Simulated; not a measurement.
# Pt2P6, r2SCAN with spin-orbit coupling: a self-consistent calculation at fixed positions

Program: an electronic-structure code (development build), plane waves with its own PAW datasets. The cell is a known structure type with other elements put in, then strained and with its atoms displaced. It was generated, and needn't be a real material.

## Input

Lengths are in Å, energies in eV and positions fractional. Keys for the starting density, mixing and convergence are left out.

```yaml
crystal:
  lattice:
    - [5.828237, 0.048694, -0.011627]
    - [-2.871949, 5.098262, -0.013316]
    - [-2.910361, 1.663623, 5.253268]
  atoms:
    - { symbol: Pt, position: [0.009541, 0.994616, 0.991454] }
    - { symbol: Pt, position: [0.502553, 0.52095, 0.496155] }
    - { symbol: P, position: [0.859106, 0.755396, 0.745431] }
    - { symbol: P, position: [0.264292, 0.351581, 0.75738] }
    - { symbol: P, position: [0.649125, 0.138498, 0.763102] }
    - { symbol: P, position: [0.14842, 0.271273, 0.239754] }
    - { symbol: P, position: [0.759953, 0.651096, 0.253208] }
    - { symbol: P, position: [0.352322, 0.863124, 0.248308] }
kpoints:
  mp_grid: { grid: [4, 4, 4], shift: [0.5, 0.5, 0.5] }
magnetization:
  noncollinear: true
  spin_orbit: true
scf:
  occupations: { method: gaussian, width: 0.0918 }
hamiltonian:
  pseudopotentials: { kind: paw_fr }
  xc: r2scan
basis:
  ecutwfc: 500
```

## Result

- Free energy: -29568.3537 eV per cell, -3696.0442 eV per atom (its zero depends on the PAW datasets)
- Energy extrapolated to zero smearing: -29568.3406 eV per cell
- Valence electrons: 66
- k-points at the start of the run: 32
- Spin: spinor wavefunctions, with every site's spin moment under 0.01 μB

Electrons near each atom are the smooth valence density's integral over a sphere (radii in Å: Pt 1.40, P 1.39). The spheres may overlap, only waves up to 11 Å⁻¹ are summed, and the values aren't ionic charges.

| Atom | Electrons |
|---|---|
| Pt 1 | 18.08 |
| Pt 2 | 17.98 |
| P 3 | 4.90 |
| P 4 | 4.75 |
| P 5 | 4.56 |
| P 6 | 4.52 |
| P 7 | 4.60 |
| P 8 | 4.98 |

Long-wave Fourier components of the smooth valence density, as its integral over the cell times exp(-iG·r), in electrons:

| h k l | d, Å | Re | Im |
|---|---|---|---|
| 0 0 1 | 5.254 | 0.52 | 0.43 |
| 0 1 0 | 4.882 | 0.18 | 2.43 |
| 1 0 0 | 4.844 | 0.00 | -0.70 |
| 1 -1 -1 | 4.791 | -0.30 | -3.60 |
| 1 0 -1 | 4.296 | 30.7 | -2.05 |
| 0 1 1 | 4.280 | 30.7 | -0.43 |
| 1 -1 0 | 4.240 | 30.3 | 0.23 |
| 0 1 -1 | 3.134 | 20.4 | -2.62 |
| 1 0 1 | 3.108 | 20.2 | -0.31 |
| 1 -1 -2 | 3.101 | 20.0 | -1.12 |
| 1 1 0 | 2.968 | 16.7 | -1.36 |
| 1 -2 -1 | 2.925 | 16.9 | 0.09 |
| 2 -1 -1 | 2.914 | 16.3 | -1.18 |
| 1 0 -2 | 2.690 | 0.07 | -0.71 |

This state isn't known to be the ground state.
